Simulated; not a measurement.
# SrCu, PBE with spin-orbit coupling: a self-consistent calculation at fixed positions

Program: an electronic-structure code (development build), plane waves with its own PAW datasets. The cell is a known structure type with other elements put in, at an estimated volume. It was generated, and needn't be a real material.

## Input

Lengths are in Å, energies in eV and positions fractional. Keys for the starting density, mixing and convergence are left out.

```yaml
crystal:
  lattice:
    - [3.831829, 0.0, 0.0]
    - [0.0, 3.831829, 0.0]
    - [0.0, 0.0, 3.831829]
  atoms:
    - { symbol: Sr, position: [0.5, 0.5, 0.5] }
    - { symbol: Cu, position: [0.0, 0.0, 0.0], spin: 1, spin_axis: [0.0, 0.0, 1.0] }
kpoints:
  mp_grid: { grid: [5, 5, 5], shift: [0.5, 0.5, 0.5] }
magnetization:
  noncollinear: true
  spin_orbit: true
scf:
  occupations: { method: fermi_dirac }
hamiltonian:
  pseudopotentials: { kind: paw_fr }
  xc: pbe
basis:
  ecutwfc: 420
```

## Result

- Free energy: -10170.3360 eV per cell, -5085.1680 eV per atom (its zero depends on the PAW datasets)
- Energy extrapolated to zero smearing: -10170.3165 eV per cell
- Valence electrons: 29
- k-points at the start of the run: 18
- Spin: spinor wavefunctions, with every site's spin moment under 0.01 μB

Electrons near each atom are the smooth valence density's integral over a sphere (radii in Å: Sr 1.40, Cu 1.40). The spheres may overlap, only waves up to 11 Å⁻¹ are summed, and the values aren't ionic charges.

| Atom | Electrons |
|---|---|
| Sr 1 | 7.95 |
| Cu 2 | 18.27 |

Long-wave Fourier components of the smooth valence density, as the integral over the cell of the density times exp(-iG·r), in electrons:

| h k l | d, Å | Re | Im |
|---|---|---|---|
| 0 0 1 | 3.832 | 10.2 | 0.00 |
| 0 1 0 | 3.832 | 10.2 | 0.00 |
| 1 0 0 | 3.832 | 10.2 | 0.00 |
| 0 1 1 | 2.709 | 17.9 | 0.00 |
| 0 1 -1 | 2.709 | 17.9 | 0.00 |
| 1 0 1 | 2.709 | 17.9 | 0.00 |
| 1 0 -1 | 2.709 | 17.9 | 0.00 |
| 1 1 0 | 2.709 | 17.9 | 0.00 |
| 1 -1 0 | 2.709 | 17.9 | 0.00 |
| 1 1 1 | 2.212 | 9.25 | 0.00 |
| 1 1 -1 | 2.212 | 9.25 | 0.00 |
| 1 -1 1 | 2.212 | 9.25 | 0.00 |
| 1 -1 -1 | 2.212 | 9.25 | 0.00 |
| 0 0 2 | 1.916 | 13.1 | 0.00 |

This state isn't known to be the ground state.
